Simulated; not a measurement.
# O2, a composed functional: a self-consistent calculation at fixed positions

Program: an electronic-structure code (development build), plane waves with its own PAW datasets. The system is an isolated atom, molecule or cluster in a periodic box.

## Input

Lengths are in Å, energies in eV and positions fractional. Keys for the starting density, mixing and convergence are left out.

```yaml
crystal:
  lattice:
    - [9.424315, 0.0, 0.0]
    - [0.0, 9.9404, 0.0]
    - [0.0, 0.0, 10.161023]
  atoms:
    - { symbol: O, position: [0.381313, 0.241755, 0.933024] }
    - { symbol: O, position: [0.386057, 0.364914, 0.926383] }
kpoints:
  mp_grid: { grid: [1, 1, 1], shift: [0.0, 0.0, 0.0] }
magnetization:
  spin_polarized: false
scf:
  occupations: { method: cold, width: 0.1309 }
  lower_state_search: "off"
hamiltonian:
  pseudopotentials: { kind: paw }
  xc: { exchange: r2scan, correlation: pbesol }
basis:
  ecutwfc: 500
```

## Result

- Free energy: -1132.6362 eV per cell, -566.3181 eV per atom (its zero depends on the PAW datasets)
- Energy extrapolated to zero smearing: -1132.6076 eV per cell
- Valence electrons: 12
- k-points at the start of the run: 1
- Spin: not polarised

Electrons near each atom are the smooth valence density's integral over a sphere (radii in Å: O 0.95). The spheres may overlap, only waves up to 11 Å⁻¹ are summed, and the values aren't ionic charges.

| Atom | Electrons |
|---|---|
| O 1 | 5.86 |
| O 2 | 5.86 |

Long-wave Fourier components of the smooth valence density, as its integral over the cell times exp(-iG·r), in electrons:

| h k l | d, Å | Re | Im |
|---|---|---|---|
| 0 0 1 | 10.161 | 10.5 | 4.96 |
| 0 1 0 | 9.940 | -3.53 | -10.1 |
| 1 0 0 | 9.424 | -8.60 | -7.71 |
| 0 1 1 | 7.106 | 1.11 | -10.4 |
| 0 1 -1 | 7.106 | -7.21 | -7.34 |
| 1 0 1 | 6.910 | -4.34 | -10.3 |
| 1 0 -1 | 6.910 | -10.7 | -3.19 |
| 1 1 0 | 6.839 | -3.96 | 9.47 |
| 1 -1 0 | 6.839 | 9.10 | -5.03 |
| 1 1 1 | 5.674 | -7.46 | 6.72 |
| 1 1 -1 | 5.674 | 0.45 | 9.84 |
| 1 -1 1 | 5.674 | 9.97 | -0.63 |
| 1 -1 -1 | 5.674 | 5.94 | -8.24 |
| 0 0 2 | 5.080 | 6.69 | 8.15 |

This state isn't known to be the ground state.
